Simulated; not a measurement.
# Lu, a composed functional: a self-consistent calculation at fixed positions

Program: an electronic-structure code (development build), plane waves with its own PAW datasets. The cell is a known structure type with other elements put in, then strained and with its atoms displaced. It was generated, and needn't be a real material.

## Input

Lengths are in Å, energies in eV and positions fractional. Keys for the starting density, mixing and convergence are left out.

```yaml
crystal:
  lattice:
    - [-0.001187, 2.435151, 2.458343]
    - [2.525982, -0.059013, 2.51617]
    - [2.480688, 2.447683, -0.013719]
  atoms:
    - { symbol: Lu, position: [0.891039, 0.892917, 0.171683] }
kpoints:
  mp_grid: { grid: [6, 6, 6], shift: [0.5, 0.5, 0.5] }
magnetization:
  spin_polarized: false
scf:
  occupations: { method: fermi_dirac, width: 0.1488 }
  lower_state_search: "off"
hamiltonian:
  pseudopotentials: { kind: paw }
  xc: { exchange: b88, correlation: pbe }
basis:
  ecutwfc: 420
```

## Result

- Free energy: -14767.1111 eV per cell, -14767.1111 eV per atom (its zero depends on the PAW datasets)
- Energy extrapolated to zero smearing: -14767.0517 eV per cell
- Valence electrons: 25
- k-points at the start of the run: 108
- Spin: not polarised

Electrons near each atom are the smooth valence density's integral over a sphere (radii in Å: Lu 1.40). The spheres may overlap, only waves up to 11 Å⁻¹ are summed, and the values aren't ionic charges.

| Atom | Electrons |
|---|---|
| Lu 1 | 22.82 |

Long-wave Fourier components of the smooth valence density, as its integral over the cell times exp(-iG·r), in electrons:

| h k l | d, Å | Re | Im |
|---|---|---|---|
| 0 1 0 | 2.937 | 13.2 | 10.5 |
| 0 0 1 | 2.867 | 7.87 | -14.7 |
| 1 0 0 | 2.848 | 12.8 | 10.5 |
| 1 1 1 | 2.845 | 15.9 | 4.56 |
| 0 1 1 | 2.503 | 14.0 | -6.03 |
| 1 1 0 | 2.493 | 3.22 | 14.9 |
| 1 0 1 | 2.470 | 14.0 | -5.80 |
| 1 2 1 | 1.782 | 6.43 | 9.02 |
| 0 1 -1 | 1.780 | -1.99 | 10.9 |
| 1 -1 0 | 1.774 | 11.0 | 0.13 |
| 1 0 -1 | 1.751 | -2.07 | 10.6 |
| 1 1 2 | 1.742 | 7.50 | -7.72 |
| 2 1 1 | 1.730 | 6.08 | 8.75 |
| 0 2 1 | 1.526 | 8.50 | 2.33 |

This state isn't known to be the ground state.
